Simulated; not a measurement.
# V2Cu2Li2O8, a composed functional: a self-consistent calculation at fixed positions

Program: an electronic-structure code (development build), plane waves with its own PAW datasets. The cell is a slab in vacuum. It was generated, and needn't be a real material.

## Input

Lengths are in Å, energies in eV and positions fractional. Keys for the starting density, mixing and convergence are left out.

```yaml
crystal:
  lattice:
    - [5.937298, 0.0, 0.0]
    - [-0.013723, 5.869764, 0.0]
    - [0.0, 0.0, 20.32968081]
  atoms:
    - { symbol: V, position: [0.07278, 0.77671, 0.58189211] }
    - { symbol: V, position: [0.555043, 0.806735, 0.47634316] }
    - { symbol: Cu, position: [0.302896, 0.284939, 0.53368174] }
    - { symbol: Cu, position: [0.799015, 0.306507, 0.53482544] }
    - { symbol: Li, position: [0.069679, 0.049697, 0.42707089] }
    - { symbol: Li, position: [0.049025, 0.562009, 0.42807719] }
    - { symbol: O, position: [0.325619, 0.307864, 0.41810789] }
    - { symbol: O, position: [0.812138, 0.303288, 0.42426008] }
    - { symbol: O, position: [0.801488, 0.823544, 0.42434109] }
    - { symbol: O, position: [0.313966, 0.82275, 0.42423546] }
    - { symbol: O, position: [0.588709, 0.565598, 0.53170726] }
    - { symbol: O, position: [0.563825, 0.058582, 0.53110522] }
    - { symbol: O, position: [0.049676, 0.543344, 0.53746788] }
    - { symbol: O, position: [0.076291, 0.054627, 0.52849376] }
kpoints:
  mp_grid: { grid: [3, 3, 1], shift: [0.0, 0.5, 0.0] }
magnetization:
  spin_polarized: false
scf:
  occupations: { method: fermi_dirac }
  lower_state_search: "off"
hamiltonian:
  pseudopotentials: { kind: paw }
  xc:
    exchange: { pbe: { weight: 1.0, kappa: 0.748, mu: 0.1319 } }
    correlation: lyp
efield:
  axis: 3
  dipole_correction: true
basis:
  ecutwfc: 420
```

## Result

- Free energy: -23829.0406 eV per cell, -1702.0743 eV per atom (its zero depends on the PAW datasets)
- Energy extrapolated to zero smearing: -23828.7292 eV per cell
- Valence electrons: 118
- k-points at the start of the run: 5
- Spin: not polarised

Electrons near each atom are the smooth valence density's integral over a sphere (radii in Å: V 1.40, Cu 1.40, Li 1.40, O 0.95). The spheres may overlap, only waves up to 11 Å⁻¹ are summed, and the values aren't ionic charges.

| Atom | Electrons |
|---|---|
| V 1 | 12.78 |
| V 2 | 13.52 |
| Cu 3 | 18.54 |
| Cu 4 | 18.60 |
| Li 5 | 3.25 |
| Li 6 | 2.93 |
| O 7 | 5.24 |
| O 8 | 5.27 |
| O 9 | 5.52 |
| O 10 | 5.55 |
| O 11 | 5.60 |
| O 12 | 5.61 |
| O 13 | 5.73 |
| O 14 | 5.57 |

Long-wave Fourier components of the smooth valence density, as its integral over the cell times exp(-iG·r), in electrons:

| h k l | d, Å | Re | Im |
|---|---|---|---|
| 0 0 1 | 20.330 | -110 | 3.32 |
| 0 0 2 | 10.165 | 89.9 | -7.53 |
| 0 0 3 | 6.777 | -61.6 | 13.2 |
| 1 0 0 | 5.937 | 2.94 | -1.45 |
| 0 1 0 | 5.870 | -2.86 | -12.5 |
| 1 0 1 | 5.699 | 0.35 | 5.69 |
| 1 0 -1 | 5.699 | -3.34 | -4.31 |
| 0 1 1 | 5.639 | 5.87 | 10.5 |
| 0 1 -1 | 5.639 | 0.03 | 15.7 |
| 1 0 2 | 5.127 | -5.60 | -7.38 |
| 1 0 -2 | 5.127 | 0.87 | 9.96 |
| 0 1 2 | 5.083 | -10.1 | -9.45 |
| 0 1 -2 | 5.083 | 3.82 | -19.6 |
| 0 0 4 | 5.082 | 31.9 | -20.3 |

This state isn't known to be the ground state.
